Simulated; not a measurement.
# Co8B2Ce2, PBE: a self-consistent calculation at fixed positions

Program: an electronic-structure code (development build), plane waves with its own PAW datasets. The cell is strained, with displaced atoms. It was generated, and needn't be a real material.

## Input

Lengths are in Å, energies in eV and positions fractional. Keys for the starting density, mixing and convergence are left out.

```yaml
crystal:
  lattice:
    - [4.940791, -0.115221, -0.008013]
    - [-2.57018, 4.444187, 0.040832]
    - [-0.011098, 0.058895, 7.043226]
  atoms:
    - { symbol: Co, position: [0.333235, 0.625288, 0.000863] }
    - { symbol: Co, position: [0.643447, 0.355271, 0.018046] }
    - { symbol: B, position: [0.303317, 0.650725, 0.509865] }
    - { symbol: B, position: [0.636686, 0.318951, 0.497944] }
    - { symbol: Co, position: [0.506932, 0.048338, 0.292423] }
    - { symbol: Co, position: [0.559234, 0.538213, 0.316783] }
    - { symbol: Co, position: [0.980148, 0.483315, 0.289777] }
    - { symbol: Co, position: [0.992662, 0.491549, 0.70498] }
    - { symbol: Co, position: [0.514866, 0.509565, 0.720304] }
    - { symbol: Co, position: [0.451229, 0.997381, 0.696955] }
    - { symbol: Ce, position: [0.979646, 0.97415, 0.495347] }
    - { symbol: Ce, position: [0.026672, 0.966774, 0.025543] }
kpoints:
  mp_grid: { grid: [4, 4, 3], shift: [0.5, 0.0, 0.0] }
magnetization:
  spin_polarized: false
scf:
  occupations: { method: fermi_dirac }
  lower_state_search: "off"
hamiltonian:
  pseudopotentials: { kind: paw }
  xc: pbe
basis:
  ecutwfc: 420
```

## Result

- Free energy: -54474.1377 eV per cell, -4539.5115 eV per atom (its zero depends on the PAW datasets)
- Energy extrapolated to zero smearing: -54473.8593 eV per cell
- Valence electrons: 166
- k-points at the start of the run: 24
- Spin: not polarised

Electrons near each atom are the smooth valence density's integral over a sphere (radii in Å: Co 1.39, B 1.15, Ce 1.40). The spheres may overlap, only waves up to 11 Å⁻¹ are summed, and the values aren't ionic charges.

| Atom | Electrons |
|---|---|
| Co 1 | 16.69 |
| Co 2 | 16.93 |
| B 3 | 3.15 |
| B 4 | 3.50 |
| Co 5 | 17.27 |
| Co 6 | 17.48 |
| Co 7 | 17.30 |
| Co 8 | 17.21 |
| Co 9 | 17.09 |
| Co 10 | 17.16 |
| Ce 11 | 9.63 |
| Ce 12 | 9.48 |

Long-wave Fourier components of the smooth valence density, as its integral over the cell times exp(-iG·r), in electrons:

| h k l | d, Å | Re | Im |
|---|---|---|---|
| 0 0 1 | 7.043 | -0.83 | -2.98 |
| 1 -1 0 | 4.389 | -23.3 | -13.9 |
| 0 1 0 | 4.383 | -36.2 | -0.70 |
| 1 0 0 | 4.219 | -31.4 | 3.50 |
| 0 1 1 | 3.749 | -13.1 | -1.63 |
| 1 -1 -1 | 3.743 | 4.67 | 0.49 |
| 1 -1 1 | 3.707 | -1.84 | 2.04 |
| 0 1 -1 | 3.693 | -5.46 | 0.55 |
| 1 0 1 | 3.629 | 4.76 | -5.41 |
| 1 0 -1 | 3.610 | -15.3 | -3.27 |
| 0 0 2 | 3.521 | -25.7 | -2.01 |
| 0 1 2 | 2.768 | 9.59 | -1.84 |
| 1 -1 -2 | 2.761 | 23.1 | -0.74 |
| 1 -1 2 | 2.732 | 18.5 | 11.8 |

This state isn't known to be the ground state.
